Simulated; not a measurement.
# ScSi2, a composed functional: a self-consistent calculation at fixed positions

Program: an electronic-structure code (development build), plane waves with its own PAW datasets. The cell is a known structure type with other elements put in, at an estimated volume. It was generated, and needn't be a real material.

## Input

Lengths are in Å, energies in eV and positions fractional. Keys for the starting density, mixing and convergence are left out.

```yaml
crystal:
  lattice:
    - [1.810392, 3.135691, 0.0]
    - [-1.810392, 3.135691, 0.0]
    - [0.0, 0.0, 4.046083]
  atoms:
    - { symbol: Sc, position: [0.0, 0.0, 0.0] }
    - { symbol: Si, position: [0.3333, 0.3334, 0.5] }
    - { symbol: Si, position: [0.6666, 0.6667, 0.5] }
kpoints:
  mp_grid: { grid: [6, 6, 5], shift: [0.0, 0.0, 0.5] }
magnetization:
  spin_polarized: false
scf:
  occupations: { method: fermi_dirac, width: 0.0458 }
  lower_state_search: "off"
hamiltonian:
  pseudopotentials: { kind: paw }
  xc: { exchange: r2scan, correlation: pbesol }
basis:
  ecutwfc: 500
```

## Result

- Free energy: -3426.8630 eV per cell, -1142.2877 eV per atom (its zero depends on the PAW datasets)
- Energy extrapolated to zero smearing: -3426.8598 eV per cell
- Valence electrons: 19
- k-points at the start of the run: 39
- Spin: not polarised

Electrons near each atom are the smooth valence density's integral over a sphere (radii in Å: Sc 1.40, Si 1.40). The spheres may overlap, only waves up to 11 Å⁻¹ are summed, and the values aren't ionic charges.

| Atom | Electrons |
|---|---|
| Sc 1 | 9.61 |
| Si 2 | 4.36 |
| Si 3 | 4.36 |

Long-wave Fourier components of the smooth valence density, as its integral over the cell times exp(-iG·r), in electrons:

| h k l | d, Å | Re | Im |
|---|---|---|---|
| 0 0 1 | 4.046 | 3.71 | 0.00 |
| 1 1 0 | 3.136 | 5.25 | 0.00 |
| 0 1 0 | 3.136 | 5.25 | 0.00 |
| 1 0 0 | 3.136 | 5.25 | 0.00 |
| 1 1 1 | 2.478 | 5.82 | 0.00 |
| 1 1 -1 | 2.478 | 5.82 | 0.00 |
| 0 1 1 | 2.478 | 5.82 | 0.00 |
| 0 1 -1 | 2.478 | 5.82 | 0.00 |
| 1 0 1 | 2.478 | 5.82 | 0.00 |
| 1 0 -1 | 2.478 | 5.82 | 0.00 |
| 0 0 2 | 2.023 | 4.24 | 0.00 |
| 1 2 0 | 1.810 | 3.21 | 0.00 |
| 2 1 0 | 1.810 | 3.21 | 0.00 |
| 1 -1 0 | 1.810 | 3.21 | 0.00 |

This state isn't known to be the ground state.
